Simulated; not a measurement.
# Mg2In2, PBE: a self-consistent calculation at fixed positions

Program: an electronic-structure code (development build), plane waves with its own PAW datasets. The cell is a known structure type with other elements put in, then strained and with its atoms displaced. It was generated, and needn't be a real material.

## Input

Lengths are in Å, energies in eV and positions fractional. Keys for the starting density, mixing and convergence are left out.

```yaml
crystal:
  lattice:
    - [1.967853, 3.40695, 0.001748]
    - [-1.951427, 3.397466, -0.001255]
    - [0.004029, 0.000382, 5.267829]
  atoms:
    - { symbol: Mg, position: [0.977715, 0.997412, 0.013525] }
    - { symbol: Mg, position: [0.014728, 0.993986, 0.520735] }
    - { symbol: In, position: [0.360462, 0.303998, 0.239417] }
    - { symbol: In, position: [0.637546, 0.673357, 0.737316] }
kpoints:
  mp_grid: { grid: [5, 5, 4], shift: [0.0, 0.5, 0.0] }
magnetization:
  spin_polarized: false
scf:
  occupations: { method: fermi_dirac }
  lower_state_search: "off"
hamiltonian:
  pseudopotentials: { kind: paw }
  xc: pbe
basis:
  ecutwfc: 420
```

## Result

- Free energy: -15039.6188 eV per cell, -3759.9047 eV per atom (its zero depends on the PAW datasets)
- Energy extrapolated to zero smearing: -15039.5986 eV per cell
- Valence electrons: 46
- k-points at the start of the run: 51
- Spin: not polarised

Electrons near each atom are the smooth valence density's integral over a sphere (radii in Å: Mg 1.40, In 1.40). The spheres may overlap, only waves up to 11 Å⁻¹ are summed, and the values aren't ionic charges.

| Atom | Electrons |
|---|---|
| Mg 1 | 9.59 |
| Mg 2 | 9.60 |
| In 3 | 11.80 |
| In 4 | 11.83 |

Long-wave Fourier components of the smooth valence density, as the integral over the cell of the density times exp(-iG·r), in electrons:

| h k l | d, Å | Re | Im |
|---|---|---|---|
| 0 0 1 | 5.268 | -0.10 | 0.39 |
| 1 0 0 | 3.403 | 4.13 | 0.29 |
| 1 1 0 | 3.402 | 7.52 | 0.18 |
| 0 1 0 | 3.389 | 8.37 | -0.07 |
| 1 0 1 | 2.860 | -10.7 | 1.05 |
| 1 1 1 | 2.858 | 12.9 | 3.74 |
| 1 1 -1 | 2.858 | -13.0 | 1.09 |
| 1 0 -1 | 2.857 | 10.8 | 0.54 |
| 0 1 -1 | 2.852 | 13.3 | -0.50 |
| 0 1 1 | 2.849 | -13.0 | -1.73 |
| 0 0 2 | 2.634 | -0.24 | -4.80 |
| 1 0 2 | 2.084 | 17.8 | -1.20 |
| 1 1 2 | 2.083 | 15.6 | -0.95 |
| 1 1 -2 | 2.083 | 15.8 | 2.77 |

This state isn't known to be the ground state.
